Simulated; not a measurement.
# Sb4V2O10, LDA: a self-consistent calculation at fixed positions

Program: an electronic-structure code (development build), plane waves with its own PAW datasets. The cell is strained, with displaced atoms. It was generated, and needn't be a real material.

## Input

Lengths are in Å, energies in eV and positions fractional. Keys for the starting density, mixing and convergence are left out.

```yaml
crystal:
  lattice:
    - [8.90454193, 2.29242256, 0.00577254]
    - [8.94686428, -2.45128593, 0.02211257]
    - [0.48143255, 0.01431701, -5.44600732]
  atoms:
    - { symbol: Sb, position: [0.89307104, 0.43425526, 0.84479025] }
    - { symbol: Sb, position: [0.53731667, 0.13418871, 0.65849663] }
    - { symbol: Sb, position: [0.12033427, 0.56587668, 0.15746725] }
    - { symbol: Sb, position: [0.43440295, 0.88536101, 0.35626288] }
    - { symbol: V, position: [0.35327049, 0.6475021, 0.74051687], spin: 2.0 }
    - { symbol: V, position: [0.62816262, 0.36933791, 0.2469082], spin: 2.0 }
    - { symbol: O, position: [0.02511462, 0.98179343, 0.73431699] }
    - { symbol: O, position: [0.95468075, 0.04023359, 0.25686772] }
    - { symbol: O, position: [0.57173844, 0.57232088, 0.98740278] }
    - { symbol: O, position: [0.42278154, 0.44776989, 0.51457644] }
    - { symbol: O, position: [0.42347346, 0.42595336, 0.02954802] }
    - { symbol: O, position: [0.56936035, 0.58671832, 0.47259692] }
    - { symbol: O, position: [0.61764067, 0.79776718, 0.6563033] }
    - { symbol: O, position: [0.19981139, 0.38932919, 0.85537282] }
    - { symbol: O, position: [0.39380166, 0.18373091, 0.34274188] }
    - { symbol: O, position: [0.78100361, 0.63258212, 0.13743154] }
kpoints:
  mp_grid: { grid: [4, 4, 4], shift: [0.0, 0.0, 0.0] }
magnetization:
  spin_polarized: true
scf:
  occupations: { method: fermi_dirac }
hamiltonian:
  pseudopotentials: { kind: paw }
  xc: lda
basis:
  ecutwfc: 420
```

## Result

- Free energy: -36617.5265 eV per cell, -2288.5954 eV per atom (its zero depends on the PAW datasets)
- Energy extrapolated to zero smearing: -36617.5190 eV per cell
- Valence electrons: 146
- k-points at the start of the run: 36
- Spin: collinear
- Total spin moment of the cell: about 0.0 μB

Electrons near each atom are the smooth valence density's integral over a sphere (radii in Å: Sb 1.40, V 1.40, O 0.95). The spheres may overlap, only waves up to 11 Å⁻¹ are summed, and the values aren't ionic charges. The spin moments are the program's own, from other spheres that don't overlap.

| Atom | Electrons | Spin moment, μB |
|---|---|---|
| Sb 1 | 13.37 | 0.00 |
| Sb 2 | 13.41 | 0.00 |
| Sb 3 | 13.47 | 0.00 |
| Sb 4 | 13.58 | 0.00 |
| V 5 | 13.83 | 0.56 |
| V 6 | 14.16 | -0.54 |
| O 7 | 5.71 | -0.06 |
| O 8 | 5.74 | 0.05 |
| O 9 | 5.71 | -0.01 |
| O 10 | 5.75 | 0.00 |
| O 11 | 5.80 | 0.00 |
| O 12 | 5.78 | 0.01 |
| O 13 | 5.72 | 0.00 |
| O 14 | 5.78 | 0.00 |
| O 15 | 5.67 | 0.00 |
| O 16 | 5.73 | 0.00 |

Long-wave Fourier components of the smooth valence density, as its integral over the cell times exp(-iG·r), in electrons:

| h k l | d, Å | Re | Im |
|---|---|---|---|
| 1 1 0 | 8.891 | 5.83 | -0.43 |
| 0 0 1 | 5.447 | -1.01 | -0.42 |
| 1 1 1 | 4.835 | -0.28 | -0.20 |
| 0 1 0 | 4.604 | -30.4 | 0.75 |
| 1 0 0 | 4.562 | -31.6 | -2.61 |
| 1 1 -1 | 4.475 | -2.68 | 3.54 |
| 2 2 0 | 4.446 | 8.40 | 1.03 |
| 1 2 0 | 3.737 | 11.7 | -0.65 |
| 2 1 0 | 3.671 | 13.9 | -0.30 |
| 2 2 1 | 3.600 | -0.52 | 1.43 |
| 1 0 1 | 3.548 | 26.5 | 3.60 |
| 0 1 1 | 3.544 | -25.2 | -0.80 |
| 0 1 -1 | 3.489 | -24.3 | -1.74 |
| 1 0 -1 | 3.449 | 21.5 | -0.08 |

This state isn't known to be the ground state.
